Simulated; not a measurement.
# RePd2Cl6, PBEsol with spin-orbit coupling: a self-consistent calculation at fixed positions

Program: an electronic-structure code (development build), plane waves with its own PAW datasets. The cell is a known structure type with other elements put in, then strained and with its atoms displaced. It was generated, and needn't be a real material.

## Input

Lengths are in Å, energies in eV and positions fractional. Keys for the starting density, mixing and convergence are left out.

```yaml
crystal:
  lattice:
    - [6.515029, 0.106726, -0.040818]
    - [-3.165087, 5.830159, -0.058459]
    - [-3.261337, 1.830546, 5.664701]
  atoms:
    - { symbol: Re, position: [0.493377, 0.486169, 0.508162] }
    - { symbol: Pd, position: [0.719317, 0.201351, 0.284735] }
    - { symbol: Pd, position: [0.252306, 0.821443, 0.653217] }
    - { symbol: Cl, position: [0.427166, 0.298875, 0.279123] }
    - { symbol: Cl, position: [0.698193, 0.875896, 0.175338] }
    - { symbol: Cl, position: [0.14541, 0.670229, 0.194792] }
    - { symbol: Cl, position: [0.619979, 0.756873, 0.744607] }
    - { symbol: Cl, position: [0.2252, 0.141276, 0.716045] }
    - { symbol: Cl, position: [0.832987, 0.350359, 0.747749] }
kpoints:
  mp_grid: { grid: [4, 3, 3], shift: [0.0, 0.5, 0.5] }
magnetization:
  noncollinear: true
  spin_orbit: true
scf:
  occupations: { method: fermi_dirac, width: 0.0453 }
hamiltonian:
  pseudopotentials: { kind: paw_fr }
  xc: pbesol
basis:
  ecutwfc: 420
```

## Result

- Free energy: -30945.5720 eV per cell, -3438.3969 eV per atom (its zero depends on the PAW datasets)
- Energy extrapolated to zero smearing: -30945.5342 eV per cell
- Valence electrons: 93
- k-points at the start of the run: 19
- Spin: spinor wavefunctions, with every site's spin moment under 0.01 μB

Electrons near each atom are the smooth valence density's integral over a sphere (radii in Å: Re 1.40, Pd 1.40, Cl 1.28). The spheres may overlap, only waves up to 11 Å⁻¹ are summed, and the values aren't ionic charges.

| Atom | Electrons |
|---|---|
| Re 1 | 13.43 |
| Pd 2 | 17.02 |
| Pd 3 | 16.98 |
| Cl 4 | 6.41 |
| Cl 5 | 6.10 |
| Cl 6 | 6.09 |
| Cl 7 | 6.17 |
| Cl 8 | 6.16 |
| Cl 9 | 6.18 |

Long-wave Fourier components of the smooth valence density, as its integral over the cell times exp(-iG·r), in electrons:

| h k l | d, Å | Re | Im |
|---|---|---|---|
| 0 0 1 | 5.669 | -22.5 | -0.97 |
| 0 1 0 | 5.603 | -0.58 | -1.52 |
| 1 0 0 | 5.430 | -19.0 | 0.81 |
| 1 -1 -1 | 5.333 | -9.09 | 0.93 |
| 1 0 -1 | 4.831 | -8.44 | 3.35 |
| 0 1 1 | 4.777 | -11.9 | 2.68 |
| 1 -1 0 | 4.695 | -13.6 | -4.18 |
| 0 1 -1 | 3.490 | 22.4 | -0.26 |
| 1 1 0 | 3.407 | 25.0 | 1.58 |
| 1 -1 -2 | 3.387 | 24.7 | -4.72 |
| 1 0 1 | 3.386 | 29.3 | 10.2 |
| 1 -2 -1 | 3.312 | 22.0 | -1.70 |
| 2 -1 -1 | 3.256 | 19.5 | 0.62 |
| 1 0 -2 | 2.961 | 11.5 | -5.65 |

A later search on this cell and these settings reached a state 11 meV per atom lower, so the state above isn't the ground state.
